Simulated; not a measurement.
# Br4Cu4Se4Hg4, a composed functional +U: a self-consistent calculation at fixed positions

Program: an electronic-structure code (development build), plane waves with its own PAW datasets. The cell is strained, with displaced atoms. It was generated, and needn't be a real material.

## Input

Lengths are in Å, energies in eV and positions fractional. Keys for the starting density, mixing and convergence are left out.

```yaml
crystal:
  lattice:
    - [10.347065, -0.011636, 0.17265]
    - [-0.004918, 4.277432, 0.02141]
    - [0.156656, 0.045959, 9.270065]
  atoms:
    - { symbol: Br, position: [0.258485, 0.048602, 0.463193] }
    - { symbol: Br, position: [0.743798, 0.995923, 0.559234] }
    - { symbol: Cu, position: [0.086622, 0.001776, 0.22402] }
    - { symbol: Cu, position: [0.402229, 0.003144, 0.219413] }
    - { symbol: Cu, position: [0.602251, 0.033225, 0.807018] }
    - { symbol: Cu, position: [0.91177, 0.033033, 0.798771] }
    - { symbol: Br, position: [0.261428, 0.989447, 0.003388] }
    - { symbol: Br, position: [0.755343, 0.999826, 0.994382] }
    - { symbol: Se, position: [0.020462, 0.50838, 0.782463] }
    - { symbol: Se, position: [0.497492, 0.513197, 0.753807] }
    - { symbol: Se, position: [0.515467, 0.474629, 0.252113] }
    - { symbol: Se, position: [0.987515, 0.492418, 0.230889] }
    - { symbol: Hg, position: [0.245277, 0.511989, 0.784151] }
    - { symbol: Hg, position: [0.765125, 0.516851, 0.20877] }
    - { symbol: Hg, position: [0.994204, 0.51203, 0.508092] }
    - { symbol: Hg, position: [0.509135, 0.487471, 0.494499] }
kpoints:
  mp_grid: { grid: [2, 4, 2], shift: [0.5, 0.0, 0.5] }
magnetization:
  spin_polarized: false
scf:
  occupations: { method: fermi_dirac, width: 0.118 }
  lower_state_search: "off"
hamiltonian:
  pseudopotentials: { kind: paw }
  xc: { exchange: r2scan, correlation: pbe }
  hubbard:
    projectors: all-electron-ortho-atomic
    sites: [{ species: Cu, l: d, u_eff: 3.59 }]
basis:
  ecutwfc: 500
```

## Result

- Free energy: -114910.3729 eV per cell, -7181.8983 eV per atom (its zero depends on the PAW datasets)
- Energy extrapolated to zero smearing: -114910.3726 eV per cell
- Valence electrons: 248
- k-points at the start of the run: 8
- Spin: not polarised

Electrons near each atom are the smooth valence density's integral over a sphere (radii in Å: Br 1.40, Cu 1.40, Se 1.40, Hg 1.40). The spheres may overlap, only waves up to 11 Å⁻¹ are summed, and the values aren't ionic charges.

| Atom | Electrons |
|---|---|
| Br 1 | 6.09 |
| Br 2 | 6.09 |
| Cu 3 | 18.39 |
| Cu 4 | 18.41 |
| Cu 5 | 18.48 |
| Cu 6 | 18.50 |
| Br 7 | 6.14 |
| Br 8 | 6.23 |
| Se 9 | 15.30 |
| Se 10 | 15.23 |
| Se 11 | 15.38 |
| Se 12 | 15.32 |
| Hg 13 | 18.64 |
| Hg 14 | 18.64 |
| Hg 15 | 18.48 |
| Hg 16 | 18.80 |

Eigenvalues of the Hubbard occupation matrices (for one spin):

- Cu 3 3d: 0.98 0.99 0.99 0.99 1.00
- Cu 4 3d: 0.98 0.99 0.99 0.99 1.00
- Cu 5 3d: 0.99 0.99 0.99 0.99 1.00
- Cu 6 3d: 0.98 0.99 0.99 0.99 1.00

Long-wave Fourier components of the smooth valence density, as its integral over the cell times exp(-iG·r), in electrons:

| h k l | d, Å | Re | Im |
|---|---|---|---|
| 1 0 0 | 10.343 | 2.98 | 2.76 |
| 0 0 1 | 9.266 | -4.70 | -0.16 |
| 1 0 1 | 7.019 | 2.05 | 2.56 |
| 1 0 -1 | 6.789 | 7.32 | 1.74 |
| 2 0 0 | 5.171 | 60.0 | -1.01 |
| 0 0 2 | 4.633 | -88.8 | 9.36 |
| 2 0 1 | 4.582 | -20.9 | -1.51 |
| 2 0 -1 | 4.452 | -36.5 | 3.87 |
| 1 0 2 | 4.282 | -1.25 | 1.03 |
| 0 1 0 | 4.277 | -30.4 | -6.46 |
| 1 0 -2 | 4.176 | -4.71 | 5.30 |
| 1 -1 0 | 3.956 | -3.35 | -4.84 |
| 1 1 0 | 3.949 | 1.24 | 2.14 |
| 0 1 1 | 3.898 | 36.5 | -1.67 |

This state isn't known to be the ground state.
